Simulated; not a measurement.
# Sb2Eu2H2F2, PBE: a self-consistent calculation at fixed positions

Program: an electronic-structure code (development build), plane waves with its own PAW datasets. The cell is a known structure type with other elements put in, then strained and with its atoms displaced. It was generated, and needn't be a real material.

## Input

Lengths are in Å, energies in eV and positions fractional. Keys for the starting density, mixing and convergence are left out.

```yaml
crystal:
  lattice:
    - [4.137256, -0.080231, 0.072736]
    - [-0.080231, 4.311245, 0.086854]
    - [0.159162, 0.190053, 9.58272]
  atoms:
    - { symbol: Sb, position: [0.035102, 0.484401, 0.328097] }
    - { symbol: Sb, position: [0.589499, 0.98972, 0.683314] }
    - { symbol: Eu, position: [0.513681, 0.946715, 0.172976] }
    - { symbol: Eu, position: [0.009393, 0.539411, 0.86579] }
    - { symbol: H, position: [0.012409, 0.961322, 0.50151] }
    - { symbol: H, position: [0.478015, 0.519758, 0.483889] }
    - { symbol: F, position: [0.539463, 0.550774, 0.044377] }
    - { symbol: F, position: [0.989654, 0.964404, 0.972583] }
kpoints:
  mp_grid: { grid: [4, 4, 2], shift: [0.0, 0.0, 0.5] }
magnetization:
  spin_polarized: false
scf:
  occupations: { method: fermi_dirac }
  lower_state_search: "off"
hamiltonian:
  pseudopotentials: { kind: paw }
  xc: pbe
basis:
  ecutwfc: 420
```

## Result

- Free energy: -32139.8857 eV per cell, -4017.4857 eV per atom (its zero depends on the PAW datasets)
- Energy extrapolated to zero smearing: -32139.0324 eV per cell
- Valence electrons: 80
- k-points at the start of the run: 16
- Spin: not polarised

Electrons near each atom are the smooth valence density's integral over a sphere (radii in Å: Sb 1.40, Eu 1.40, H 0.66, F 0.96). The spheres may overlap, only waves up to 11 Å⁻¹ are summed, and the values aren't ionic charges.

| Atom | Electrons |
|---|---|
| Sb 1 | 13.02 |
| Sb 2 | 12.97 |
| Eu 3 | 14.75 |
| Eu 4 | 14.74 |
| H 5 | 0.46 |
| H 6 | 0.46 |
| F 7 | 6.72 |
| F 8 | 6.72 |

Long-wave Fourier components of the smooth valence density, as its integral over the cell times exp(-iG·r), in electrons:

| h k l | d, Å | Re | Im |
|---|---|---|---|
| 0 0 1 | 9.572 | 16.7 | -2.52 |
| 0 0 2 | 4.786 | -10.5 | 2.18 |
| 0 1 0 | 4.306 | -0.15 | 10.5 |
| 1 0 0 | 4.133 | 1.68 | 5.56 |
| 0 1 1 | 3.989 | -1.43 | 10.6 |
| 0 1 -1 | 3.868 | -1.42 | 3.21 |
| 1 0 1 | 3.844 | -4.18 | 5.00 |
| 1 0 -1 | 3.747 | 6.88 | -3.32 |
| 0 1 2 | 3.268 | -2.81 | -27.4 |
| 0 0 3 | 3.191 | 6.90 | 3.59 |
| 1 0 2 | 3.184 | 12.7 | 35.2 |
| 0 1 -2 | 3.138 | -6.61 | 28.1 |
| 1 0 -2 | 3.075 | -1.73 | -36.6 |
| 1 -1 0 | 3.042 | -22.0 | 9.72 |

This state isn't known to be the ground state.
